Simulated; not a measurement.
# As2Fe2Sm2, a composed functional: a self-consistent calculation at fixed positions

Program: an electronic-structure code (development build), plane waves with its own PAW datasets. The cell is a known structure type with other elements put in, at an estimated volume. It was generated, and needn't be a real material.

## Input

Lengths are in Å, energies in eV and positions fractional. Keys for the starting density, mixing and convergence are left out.

```yaml
crystal:
  lattice:
    - [4.460758, 0.0, 0.0]
    - [0.0, 4.460758, 0.0]
    - [0.0, 0.0, 7.200635]
  atoms:
    - { symbol: As, position: [0.25, 0.25, 0.21441] }
    - { symbol: As, position: [0.75, 0.75, 0.78559] }
    - { symbol: Fe, position: [0.75, 0.25, 0.0] }
    - { symbol: Fe, position: [0.25, 0.75, 0.0] }
    - { symbol: Sm, position: [0.25, 0.25, 0.63048] }
    - { symbol: Sm, position: [0.75, 0.75, 0.36952] }
kpoints:
  mp_grid: { grid: [4, 4, 3], shift: [0.5, 0.5, 0.0] }
magnetization:
  spin_polarized: false
scf:
  occupations: { method: fermi_dirac }
  lower_state_search: "off"
hamiltonian:
  pseudopotentials: { kind: paw }
  xc:
    exchange: { pbe: { weight: 1.0, kappa: 0.929, mu: 0.152 } }
    correlation: lda
basis:
  ecutwfc: 420
```

## Result

- Free energy: -35157.8273 eV per cell, -5859.6379 eV per atom (its zero depends on the PAW datasets)
- Energy extrapolated to zero smearing: -35156.9546 eV per cell
- Valence electrons: 94
- k-points at the start of the run: 6
- Spin: not polarised

Electrons near each atom are the smooth valence density's integral over a sphere (radii in Å: As 1.40, Fe 1.40, Sm 1.40). The spheres may overlap, only waves up to 11 Å⁻¹ are summed, and the values aren't ionic charges.

| Atom | Electrons |
|---|---|
| As 1 | 14.03 |
| As 2 | 14.03 |
| Fe 3 | 15.25 |
| Fe 4 | 15.25 |
| Sm 5 | 13.69 |
| Sm 6 | 13.69 |

Long-wave Fourier components of the smooth valence density, as its integral over the cell times exp(-iG·r), in electrons:

| h k l | d, Å | Re | Im |
|---|---|---|---|
| 0 0 1 | 7.201 | 17.0 | 0.00 |
| 0 1 1 | 3.792 | -7.10 | 0.00 |
| 0 1 -1 | 3.792 | 7.10 | 0.00 |
| 1 0 1 | 3.792 | -7.10 | 0.00 |
| 1 0 -1 | 3.792 | 7.10 | 0.00 |
| 0 0 2 | 3.600 | 3.42 | 0.00 |
| 1 1 0 | 3.154 | -15.5 | 0.00 |
| 1 -1 0 | 3.154 | 15.5 | 0.00 |
| 1 1 1 | 2.889 | 29.6 | 0.00 |
| 1 1 -1 | 2.889 | 29.6 | 0.00 |
| 1 -1 1 | 2.889 | -29.6 | 0.00 |
| 1 -1 -1 | 2.889 | -29.6 | 0.00 |
| 0 1 2 | 2.802 | -24.4 | 0.00 |
| 0 1 -2 | 2.802 | 24.4 | 0.00 |

This state isn't known to be the ground state.
